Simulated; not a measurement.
# NiMn3N, a composed functional: a self-consistent calculation at fixed positions

Program: an electronic-structure code (development build), plane waves with its own PAW datasets. The cell is strained, with displaced atoms. It was generated, and needn't be a real material.

## Input

Lengths are in Å, energies in eV and positions fractional. Keys for the starting density, mixing and convergence are left out.

```yaml
crystal:
  lattice:
    - [3.993955, 0.01724, 0.011895]
    - [0.01724, 3.997483, 0.033461]
    - [0.011895, 0.033461, 4.024213]
  atoms:
    - { symbol: Ni, position: [0.941254, 0.948268, 0.030155] }
    - { symbol: Mn, position: [0.968175, 0.518386, 0.503591] }
    - { symbol: Mn, position: [0.46534, 0.993792, 0.487301] }
    - { symbol: Mn, position: [0.443806, 0.461969, 0.955331] }
    - { symbol: "N", position: [0.454636, 0.504748, 0.472431] }
kpoints:
  mp_grid: { grid: [5, 5, 5], shift: [0.5, 0.5, 0.5] }
magnetization:
  spin_polarized: false
scf:
  occupations: { method: cold, width: 0.0147 }
  lower_state_search: "off"
hamiltonian:
  pseudopotentials: { kind: paw }
  xc: { exchange: { pbe: 0.59, rpw86: 0.41 }, correlation: pbesol }
basis:
  ecutwfc: 420
```

## Result

- Free energy: -17980.7884 eV per cell, -3596.1577 eV per atom (its zero depends on the PAW datasets)
- Energy extrapolated to zero smearing: -17980.7883 eV per cell
- Valence electrons: 68
- k-points at the start of the run: 63
- Spin: not polarised

Electrons near each atom are the smooth valence density's integral over a sphere (radii in Å: Ni 1.38, Mn 1.40, N 1.02). The spheres may overlap, only waves up to 11 Å⁻¹ are summed, and the values aren't ionic charges.

| Atom | Electrons |
|---|---|
| Ni 1 | 17.32 |
| Mn 2 | 14.70 |
| Mn 3 | 14.65 |
| Mn 4 | 14.60 |
| N 5 | 5.03 |

Long-wave Fourier components of the smooth valence density, as the integral over the cell of the density times exp(-iG·r), in electrons:

| h k l | d, Å | Re | Im |
|---|---|---|---|
| 0 0 1 | 4.024 | -1.36 | -0.88 |
| 0 1 0 | 3.997 | -1.07 | 4.01 |
| 1 0 0 | 3.994 | -0.77 | 0.02 |
| 0 1 1 | 2.860 | 7.54 | -5.39 |
| 1 0 1 | 2.843 | 7.50 | -1.02 |
| 1 1 0 | 2.837 | 1.83 | 11.5 |
| 1 0 -1 | 2.826 | 4.48 | 5.82 |
| 1 -1 0 | 2.813 | 6.74 | -2.17 |
| 0 1 -1 | 2.812 | 4.51 | 5.76 |
| 1 1 1 | 2.336 | 30.2 | 14.6 |
| 1 -1 -1 | 2.314 | 33.8 | 4.58 |
| 1 1 -1 | 2.302 | 29.8 | 13.8 |
| 1 -1 1 | 2.297 | 33.4 | 5.01 |
| 0 0 2 | 2.012 | 33.0 | 1.72 |

This state isn't known to be the ground state. Spin polarisation was switched off, and a magnetic state may lie much lower.
